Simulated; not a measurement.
# NdSiBCo3, PBEsol with spin-orbit coupling: a self-consistent calculation at fixed positions

Program: an electronic-structure code (development build), plane waves with its own PAW datasets. The cell is a crystal's, with a point defect. It was generated, and needn't be a real material.

## Input

Lengths are in Å, energies in eV and positions fractional. Keys for the starting density, mixing and convergence are left out.

```yaml
crystal:
  lattice:
    - [2.680866, 4.662912, 0.001794]
    - [-2.729838, 4.691186, 0.143026]
    - [-0.08543, 0.050576, 3.302941]
  atoms:
    - { symbol: Nd, position: [0.985132, 0.995839, 0.001253], spin: 3, spin_axis: [-0.02585, 0.01531, 0.99955] }
    - { symbol: Si, position: [0.334085, 0.337263, 0.006682] }
    - { symbol: B, position: [0.670177, 0.663964, 0.015503] }
    - { symbol: Co, position: [0.510271, 0.495413, 0.492775], spin: 3, spin_axis: [-0.02585, 0.01531, 0.99955] }
    - { symbol: Co, position: [0.489338, 0.017012, 0.493356], spin: 3, spin_axis: [-0.02585, 0.01531, 0.99955] }
    - { symbol: Co, position: [0.994427, 0.509278, 0.499013], spin: 3, spin_axis: [-0.02585, 0.01531, 0.99955] }
kpoints:
  mp_grid: { grid: [4, 4, 6], shift: [0.5, 0.0, 0.0] }
magnetization:
  noncollinear: true
  spin_orbit: true
scf:
  occupations: { method: fermi_dirac }
hamiltonian:
  pseudopotentials: { kind: paw_fr }
  xc: pbesol
basis:
  ecutwfc: 420
```

## Result

- Free energy: -23298.5763 eV per cell, -3883.0960 eV per atom (its zero depends on the PAW datasets)
- Energy extrapolated to zero smearing: -23298.4352 eV per cell
- Valence electrons: 72
- k-points at the start of the run: 96
- Spin: spinor wavefunctions
- Total spin moment of the cell: about (-1.5, 1.8, 1.5) μB

Electrons near each atom are the smooth valence density's integral over a sphere (radii in Å: Nd 1.40, Si 1.40, B 1.15, Co 1.39). The spheres may overlap, only waves up to 11 Å⁻¹ are summed, and the values aren't ionic charges. The spin moments are the program's own, under a smooth weight round each atom that overlaps its neighbours', so an atom can show some of a neighbour's spin and they needn't add up to the total.

| Atom | Electrons | Spin moment (x, y, z), μB |
|---|---|---|
| Nd 1 | 11.61 | -1.56, 1.80, 1.57 |
| Si 2 | 4.10 | 0.00, 0.00, 0.00 |
| B 3 | 2.58 | 0.00, 0.00, 0.00 |
| Co 4 | 17.00 | 0.08, -0.10, -0.09 |
| Co 5 | 16.97 | 0.08, -0.09, -0.08 |
| Co 6 | 16.99 | 0.09, -0.11, -0.10 |

Long-wave Fourier components of the smooth valence density, as its integral over the cell times exp(-iG·r), in electrons:

| h k l | d, Å | Re | Im |
|---|---|---|---|
| 0 1 0 | 4.698 | -7.40 | -1.13 |
| 1 1 0 | 4.675 | -7.28 | 1.87 |
| 1 0 0 | 4.661 | -7.23 | 1.22 |
| 0 0 1 | 3.298 | -29.3 | -1.54 |
| 0 1 1 | 2.779 | 17.0 | 1.54 |
| 1 1 1 | 2.735 | 16.7 | 0.15 |
| 1 0 -1 | 2.731 | 16.6 | -0.57 |
| 1 2 0 | 2.711 | -4.46 | 1.68 |
| 1 -1 0 | 2.703 | -4.34 | -3.96 |
| 2 1 0 | 2.689 | -4.61 | 2.49 |
| 1 1 -1 | 2.657 | 16.5 | -0.04 |
| 1 0 1 | 2.656 | 16.4 | 1.45 |
| 0 1 -1 | 2.626 | 16.3 | 1.23 |
| 0 2 0 | 2.349 | 36.0 | -3.08 |

This state isn't known to be the ground state. An open f shell has many self-consistent states, and a run often ends in a higher one.
